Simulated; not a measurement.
# S4GeHgCu2, PBE with spin-orbit coupling: a self-consistent calculation at fixed positions

Program: an electronic-structure code (development build), plane waves with its own PAW datasets. The cell is a crystal's, with a point defect. It was generated, and needn't be a real material.

## Input

Lengths are in Å, energies in eV and positions fractional. Keys for the starting density, mixing and convergence are left out.

```yaml
crystal:
  lattice:
    - [0.195425, 5.478057, -0.045214]
    - [5.599469, 0.195425, 0.077085]
    - [2.823398, 2.880174, -5.282473]
  atoms:
    - { symbol: S, position: [0.343401, 0.486626, 0.712643] }
    - { symbol: Ge, position: [0.576844, 0.155376, 0.2617] }
    - { symbol: S, position: [0.861013, 0.843651, 0.765309] }
    - { symbol: S, position: [0.064968, 0.625787, 0.296563] }
    - { symbol: S, position: [0.425757, 0.531185, 0.970348] }
    - { symbol: Hg, position: [0.001207, 0.043876, 0.948726] }
    - { symbol: Cu, position: [0.780737, 0.229349, 0.445574], spin: 1, spin_axis: [0.42482, 0.43336, -0.79482] }
    - { symbol: Cu, position: [0.278156, 0.779176, 0.465391], spin: 1, spin_axis: [0.42482, 0.43336, -0.79482] }
kpoints:
  mp_grid: { grid: [4, 4, 4], shift: [0.5, 0.0, 0.0] }
magnetization:
  noncollinear: true
  spin_orbit: true
scf:
  occupations: { method: fermi_dirac }
hamiltonian:
  pseudopotentials: { kind: paw_fr }
  xc: pbe
basis:
  ecutwfc: 420
```

## Result

- Free energy: -35005.1946 eV per cell, -4375.6493 eV per atom (its zero depends on the PAW datasets)
- Energy extrapolated to zero smearing: -35005.1232 eV per cell
- Valence electrons: 96
- k-points at the start of the run: 64
- Spin: spinor wavefunctions, with every site's spin moment under 0.01 μB

Electrons near each atom are the smooth valence density's integral over a sphere (radii in Å: S 1.32, Ge 1.40, Hg 1.40, Cu 1.40). The spheres may overlap, only waves up to 11 Å⁻¹ are summed, and the values aren't ionic charges.

| Atom | Electrons |
|---|---|
| S 1 | 5.78 |
| Ge 2 | 13.10 |
| S 3 | 5.34 |
| S 4 | 5.27 |
| S 5 | 5.34 |
| Hg 6 | 18.72 |
| Cu 7 | 18.56 |
| Cu 8 | 19.23 |

Long-wave Fourier components of the smooth valence density, as its integral over the cell times exp(-iG·r), in electrons:

| h k l | d, Å | Re | Im |
|---|---|---|---|
| 0 0 1 | 5.296 | -15.5 | -10.8 |
| 0 1 0 | 5.001 | 18.7 | -7.23 |
| 1 0 1 | 4.894 | 18.6 | 11.0 |
| 0 1 1 | 4.885 | -3.43 | -6.23 |
| 1 0 0 | 4.823 | 6.77 | 1.51 |
| 1 1 1 | 4.054 | -5.68 | 1.08 |
| 1 -1 0 | 3.776 | -21.3 | 6.83 |
| 1 1 0 | 3.231 | 42.7 | 8.79 |
| 1 1 2 | 3.208 | 40.7 | -2.37 |
| 1 -1 1 | 3.122 | 35.4 | 28.4 |
| 1 -1 -1 | 3.030 | 49.0 | -26.5 |
| 0 1 -1 | 3.024 | 14.5 | -0.20 |
| 1 0 2 | 2.991 | 9.75 | 1.62 |
| 0 1 2 | 2.947 | 12.8 | 13.6 |

This state isn't known to be the ground state.
